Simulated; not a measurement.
# H2Cl2, a composed functional: a self-consistent calculation at fixed positions

Program: an electronic-structure code (development build), plane waves with its own PAW datasets. The cell is strained, with displaced atoms. It was generated, and needn't be a real material.

## Input

Lengths are in Å, energies in eV and positions fractional. Keys for the starting density, mixing and convergence are left out.

```yaml
crystal:
  lattice:
    - [-2.744546, 0.000872, 2.92844]
    - [2.805784, -0.059949, 2.989679]
    - [-0.060821, 5.479447, -0.059078]
  atoms:
    - { symbol: H, position: [0.957516, 0.015324, 0.989368] }
    - { symbol: H, position: [0.497174, 0.520449, 0.452848] }
    - { symbol: Cl, position: [0.975484, 0.062316, 0.489769] }
    - { symbol: Cl, position: [0.481432, 0.515254, 0.991074] }
kpoints:
  mp_grid: { grid: [3, 3, 2], shift: [0, 0, 0] }
magnetization:
  spin_polarized: false
scf:
  occupations: { method: gaussian, width: 0.0181 }
hamiltonian:
  pseudopotentials: { kind: paw }
  xc:
    exchange: pbe
    correlation: pbe
    exx: [{ coeff: 0.299, omega: 0.893 }, { coeff: 0.103 }]
basis:
  ecutwfc: 420
```

## Result

The hybrid ran on the mesh above. Its free energy and density were then corrected to a 5×5×4 mesh, by adding the change that a PBE run showed between the two meshes.

- Free energy: -2186.4579 eV per cell, -546.6145 eV per atom (its zero depends on the PAW datasets)
- Valence electrons: 16
- k-points at the start of the run: 10
- Spin: not polarised

Electrons near each atom are the smooth valence density's integral over a sphere (radii in Å: H 0.66, Cl 1.28). The spheres may overlap, only waves up to 11 Å⁻¹ are summed, and the values aren't ionic charges.

| Atom | Electrons |
|---|---|
| H 1 | 0.25 |
| H 2 | 0.26 |
| Cl 3 | 5.96 |
| Cl 4 | 5.96 |

Long-wave Fourier components of the smooth valence density, as its integral over the cell times exp(-iG·r), in electrons:

| h k l | d, Å | Re | Im |
|---|---|---|---|
| 0 0 1 | 5.478 | 0.00 | -0.23 |
| 0 1 0 | 4.090 | -0.35 | -1.39 |
| 1 0 0 | 4.005 | -0.05 | 0.34 |
| 0 1 -1 | 3.326 | -6.67 | 2.09 |
| 1 0 1 | 3.236 | -6.72 | -1.20 |
| 0 1 1 | 3.231 | -6.61 | 1.49 |
| 1 0 -1 | 3.230 | -6.81 | -0.64 |
| 1 1 0 | 2.958 | 7.23 | -0.68 |
| 1 -1 0 | 2.774 | 6.17 | 2.36 |
| 0 0 2 | 2.739 | 6.47 | 0.96 |
| 1 1 -1 | 2.625 | 0.14 | 0.89 |
| 1 1 1 | 2.581 | 0.02 | 0.63 |
| 1 -1 1 | 2.497 | 0.34 | -0.77 |
| 1 -1 -1 | 2.454 | 0.21 | -0.56 |

This state isn't known to be the ground state.
